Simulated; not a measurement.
# Ga4Te8Sr2, PBEsol: a self-consistent calculation at fixed positions

Program: an electronic-structure code (development build), plane waves with its own PAW datasets. The cell is a slab in vacuum. It was generated, and needn't be a real material.

## Input

Lengths are in Å, energies in eV and positions fractional. Keys for the starting density, mixing and convergence are left out.

```yaml
crystal:
  lattice:
    - [6.931248, 0.0, 0.0]
    - [-3.45133, 5.703803, 0.0]
    - [0.0, 0.0, 19.203624]
  atoms:
    - { symbol: Ga, position: [0.249351, 0.763175, 0.551125] }
    - { symbol: Ga, position: [0.768085, 0.24855, 0.550089] }
    - { symbol: Ga, position: [0.76088, 0.246002, 0.248215] }
    - { symbol: Ga, position: [0.249659, 0.766001, 0.248576] }
    - { symbol: Te, position: [0.508719, 0.004172, 0.351055] }
    - { symbol: Te, position: [0.000156, 0.499552, 0.443255] }
    - { symbol: Te, position: [0.503202, 0.004278, 0.142394] }
    - { symbol: Te, position: [0.000877, 0.497491, 0.052775] }
    - { symbol: Te, position: [0.673471, 0.821397, 0.549376] }
    - { symbol: Te, position: [0.344194, 0.186546, 0.550232] }
    - { symbol: Te, position: [0.820087, 0.661163, 0.249209] }
    - { symbol: Te, position: [0.179053, 0.334698, 0.250757] }
    - { symbol: Sr, position: [0.510309, 0.506792, 0.401142] }
    - { symbol: Sr, position: [0.503979, 0.49548, 0.099533] }
kpoints:
  mp_grid: { grid: [3, 3, 1], shift: [0.0, 0.5, 0.0] }
magnetization:
  spin_polarized: false
scf:
  occupations: { method: fermi_dirac }
  lower_state_search: "off"
hamiltonian:
  pseudopotentials: { kind: paw }
  xc: pbesol
basis:
  ecutwfc: 420
```

## Result

- Free energy: -77175.2290 eV per cell, -5512.5164 eV per atom (its zero depends on the PAW datasets)
- Energy extrapolated to zero smearing: -77175.0943 eV per cell
- Valence electrons: 200
- k-points at the start of the run: 5
- Spin: not polarised

Electrons near each atom are the smooth valence density's integral over a sphere (radii in Å: Ga 1.40, Te 1.40, Sr 1.40). The spheres may overlap, only waves up to 11 Å⁻¹ are summed, and the values aren't ionic charges.

| Atom | Electrons |
|---|---|
| Ga 1 | 11.87 |
| Ga 2 | 11.89 |
| Ga 3 | 12.10 |
| Ga 4 | 12.05 |
| Te 5 | 14.22 |
| Te 6 | 14.11 |
| Te 7 | 14.16 |
| Te 8 | 13.97 |
| Te 9 | 14.12 |
| Te 10 | 14.12 |
| Te 11 | 14.17 |
| Te 12 | 14.15 |
| Sr 13 | 7.98 |
| Sr 14 | 7.93 |

Long-wave Fourier components of the smooth valence density, as its integral over the cell times exp(-iG·r), in electrons:

| h k l | d, Å | Re | Im |
|---|---|---|---|
| 0 0 1 | 19.204 | -53.4 | -86.4 |
| 0 0 2 | 9.602 | 10.6 | -32.6 |
| 0 0 3 | 6.401 | -29.4 | 43.1 |
| 1 0 0 | 5.930 | -15.2 | 2.34 |
| 1 -1 0 | 5.917 | -54.7 | -0.26 |
| 0 1 0 | 5.704 | -15.5 | -1.42 |
| 1 0 1 | 5.666 | 13.0 | 3.65 |
| 1 0 -1 | 5.666 | 10.8 | -5.92 |
| 1 -1 1 | 5.655 | 5.53 | 27.0 |
| 1 -1 -1 | 5.655 | 5.85 | -27.7 |
| 0 1 1 | 5.468 | -11.9 | 12.4 |
| 0 1 -1 | 5.468 | -10.4 | -12.9 |
| 1 0 2 | 5.045 | 0.53 | 8.30 |
| 1 0 -2 | 5.045 | 1.08 | -7.17 |

This state isn't known to be the ground state.
